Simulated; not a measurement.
# Be2Pd2RhZr, r2SCAN: a self-consistent calculation at fixed positions

Program: an electronic-structure code (development build), plane waves with its own PAW datasets. The cell is a stack of two films. It was generated, and needn't be a real material.

## Input

Lengths are in Å, energies in eV and positions fractional. Keys for the starting density, mixing and convergence are left out.

```yaml
crystal:
  lattice:
    - [3.613816, 0.022688, -0.056746]
    - [-0.019033, -2.975502, -0.059246]
    - [-0.117239, 0.145908, 7.653144]
  atoms:
    - { symbol: Be, position: [0.103849, 0.396174, 0.139311] }
    - { symbol: Be, position: [0.611629, 0.383796, 0.421452] }
    - { symbol: Pd, position: [0.601739, 0.907167, 0.138064] }
    - { symbol: Pd, position: [0.086459, 0.881162, 0.405411] }
    - { symbol: Rh, position: [0.626912, 0.476393, 0.655919] }
    - { symbol: Zr, position: [0.166746, 0.951105, 0.872048] }
kpoints:
  mp_grid: { grid: [5, 6, 3], shift: [0.0, 0.5, 0.0] }
magnetization:
  spin_polarized: false
scf:
  occupations: { method: methfessel_paxton, width: 0.271 }
  lower_state_search: "off"
hamiltonian:
  pseudopotentials: { kind: paw }
  xc: r2scan
basis:
  ecutwfc: 500
```

## Result

- Free energy: -24769.2267 eV per cell, -4128.2044 eV per atom (its zero depends on the PAW datasets)
- Energy extrapolated to zero smearing: -24769.2268 eV per cell
- Valence electrons: 69
- k-points at the start of the run: 45
- Spin: not polarised

Electrons near each atom are the smooth valence density's integral over a sphere (radii in Å: Be 1.31, Pd 1.40, Rh 1.40, Zr 1.40). The spheres may overlap, only waves up to 11 Å⁻¹ are summed, and the values aren't ionic charges.

| Atom | Electrons |
|---|---|
| Be 1 | 2.37 |
| Be 2 | 3.33 |
| Pd 3 | 17.64 |
| Pd 4 | 17.51 |
| Rh 5 | 16.49 |
| Zr 6 | 10.19 |

Long-wave Fourier components of the smooth valence density, as its integral over the cell times exp(-iG·r), in electrons:

| h k l | d, Å | Re | Im |
|---|---|---|---|
| 0 0 1 | 7.646 | -4.91 | -3.51 |
| 0 0 2 | 3.823 | -1.78 | -5.24 |
| 1 0 0 | 3.612 | -4.26 | 3.68 |
| 1 0 -1 | 3.307 | -6.84 | 3.80 |
| 1 0 1 | 3.227 | -8.49 | -1.98 |
| 0 1 0 | 2.974 | 12.2 | 13.7 |
| 0 1 -1 | 2.809 | -0.03 | 15.5 |
| 0 1 1 | 2.735 | 16.6 | -15.7 |
| 1 0 -2 | 2.668 | -14.6 | -30.2 |
| 1 0 2 | 2.585 | 27.6 | 19.1 |
| 0 0 3 | 2.549 | -1.31 | -10.5 |
| 0 1 -2 | 2.393 | 7.53 | -8.78 |
| 1 -1 0 | 2.311 | 5.03 | -10.9 |
| 0 1 2 | 2.304 | 0.87 | 11.8 |

This state isn't known to be the ground state.
